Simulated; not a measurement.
# Li5O6Re, a composed functional: a self-consistent calculation at fixed positions

Program: an electronic-structure code (development build), plane waves with its own PAW datasets. The cell is a slab in vacuum. It was generated, and needn't be a real material.

## Input

Lengths are in Å, energies in eV and positions fractional. Keys for the starting density, mixing and convergence are left out.

```yaml
crystal:
  lattice:
    - [5.239186, 0.0, 0.0]
    - [-2.471907, -4.457731, 0.0]
    - [0.0, 0.0, 15.244781]
  atoms:
    - { symbol: Li, position: [0.399735, 0.716441, 0.036483] }
    - { symbol: Li, position: [0.704229, 0.36471, 0.031674] }
    - { symbol: Li, position: [0.385827, 0.022718, 0.194128] }
    - { symbol: Li, position: [0.047736, 0.399462, 0.194586] }
    - { symbol: O, position: [0.062215, 0.755021, 0.11062] }
    - { symbol: O, position: [0.667303, 0.345169, 0.266752] }
    - { symbol: O, position: [0.395442, 0.666888, 0.27129] }
    - { symbol: O, position: [0.745071, 0.039802, 0.113988] }
    - { symbol: O, position: [0.111678, 0.069722, 0.279515] }
    - { symbol: O, position: [0.347199, 0.330538, 0.105895] }
    - { symbol: Li, position: [0.723827, 0.686349, 0.19297] }
    - { symbol: Re, position: [0.027606, 0.042775, 0.035951] }
kpoints:
  mp_grid: { grid: [4, 4, 1], shift: [0.5, 0.5, 0.0] }
magnetization:
  spin_polarized: false
scf:
  occupations: { method: fermi_dirac }
  lower_state_search: "off"
hamiltonian:
  pseudopotentials: { kind: paw }
  xc: { exchange: r2scan, correlation: pbe }
basis:
  ecutwfc: 500
```

## Result

- Free energy: -15303.5262 eV per cell, -1275.2938 eV per atom (its zero depends on the PAW datasets)
- Energy extrapolated to zero smearing: -15303.2678 eV per cell
- Valence electrons: 66
- k-points at the start of the run: 8
- Spin: not polarised

Electrons near each atom are the smooth valence density's integral over a sphere (radii in Å: Li 1.40, O 0.95, Re 1.40). The spheres may overlap, only waves up to 11 Å⁻¹ are summed, and the values aren't ionic charges.

| Atom | Electrons |
|---|---|
| Li 1 | 2.83 |
| Li 2 | 2.74 |
| Li 3 | 3.47 |
| Li 4 | 3.06 |
| O 5 | 5.68 |
| O 6 | 5.31 |
| O 7 | 5.28 |
| O 8 | 5.69 |
| O 9 | 5.21 |
| O 10 | 5.66 |
| Li 11 | 3.27 |
| Re 12 | 13.91 |

Long-wave Fourier components of the smooth valence density, as the integral over the cell of the density times exp(-iG·r), in electrons:

| h k l | d, Å | Re | Im |
|---|---|---|---|
| 0 0 1 | 15.245 | 33.7 | -41.8 |
| 0 0 2 | 7.622 | -2.77 | -25.2 |
| 0 0 3 | 5.082 | 5.29 | -6.36 |
| 1 0 0 | 4.582 | 7.60 | -4.14 |
| 0 1 0 | 4.458 | 10.2 | -4.63 |
| 1 -1 0 | 4.451 | 12.3 | -0.55 |
| 1 0 1 | 4.388 | 6.87 | -1.57 |
| 1 0 -1 | 4.388 | 12.3 | -1.18 |
| 0 1 1 | 4.279 | 7.50 | -4.84 |
| 0 1 -1 | 4.279 | 12.3 | 0.01 |
| 1 -1 1 | 4.273 | 8.14 | -3.72 |
| 1 -1 -1 | 4.273 | 10.5 | 4.98 |
| 1 0 2 | 3.927 | 9.49 | -4.91 |
| 1 0 -2 | 3.927 | 10.3 | 5.35 |

This state isn't known to be the ground state.
